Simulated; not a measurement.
# SeAg, a composed functional: a self-consistent calculation at fixed positions

Program: an electronic-structure code (development build), plane waves with its own PAW datasets. The system is an isolated atom, molecule or cluster in a periodic box.

## Input

Lengths are in Å, energies in eV and positions fractional. Keys for the starting density, mixing and convergence are left out.

```yaml
crystal:
  lattice:
    - [12.833929, 0.0, 0.0]
    - [0.0, 11.030313, 0.0]
    - [0.0, 0.0, 10.463902]
  atoms:
    - { symbol: Se, position: [0.912243, 0.808061, 0.179137] }
    - { symbol: Ag, position: [0.990639, 0.97794, 0.303259] }
kpoints:
  mp_grid: { grid: [1, 1, 1], shift: [0.0, 0.0, 0.0] }
magnetization:
  spin_polarized: false
scf:
  occupations: { method: gaussian, width: 0.0956 }
  lower_state_search: "off"
hamiltonian:
  pseudopotentials: { kind: paw }
  xc: { exchange: r2scan, correlation: pbe }
basis:
  ecutwfc: 500
```

## Result

- Free energy: -13077.4153 eV per cell, -6538.7076 eV per atom (its zero depends on the PAW datasets)
- Energy extrapolated to zero smearing: -13077.3723 eV per cell
- Valence electrons: 35
- k-points at the start of the run: 1
- Spin: not polarised

Electrons near each atom are the smooth valence density's integral over a sphere (radii in Å: Se 1.40, Ag 1.40). The spheres may overlap, only waves up to 11 Å⁻¹ are summed, and the values aren't ionic charges.

| Atom | Electrons |
|---|---|
| Se 1 | 14.75 |
| Ag 2 | 17.88 |

Long-wave Fourier components of the smooth valence density, as its integral over the cell times exp(-iG·r), in electrons:

| h k l | d, Å | Re | Im |
|---|---|---|---|
| 1 0 0 | 12.834 | 31.7 | 9.42 |
| 0 1 0 | 11.030 | 23.5 | 17.3 |
| 0 0 1 | 10.464 | 0.87 | -31.2 |
| 1 1 0 | 8.365 | 14.5 | 18.7 |
| 1 -1 0 | 8.365 | 29.7 | -10.8 |
| 1 0 1 | 8.110 | 8.09 | -25.3 |
| 1 0 -1 | 8.110 | -8.35 | 31.4 |
| 0 1 1 | 7.591 | 11.8 | -16.0 |
| 0 1 -1 | 7.591 | -18.4 | 26.5 |
| 1 1 1 | 6.534 | 9.76 | -8.33 |
| 1 1 -1 | 6.534 | -22.9 | 18.5 |
| 1 -1 1 | 6.534 | -9.92 | -30.0 |
| 1 -1 -1 | 6.534 | 8.89 | 23.3 |
| 2 0 0 | 6.417 | 23.5 | 15.1 |

This state isn't known to be the ground state.
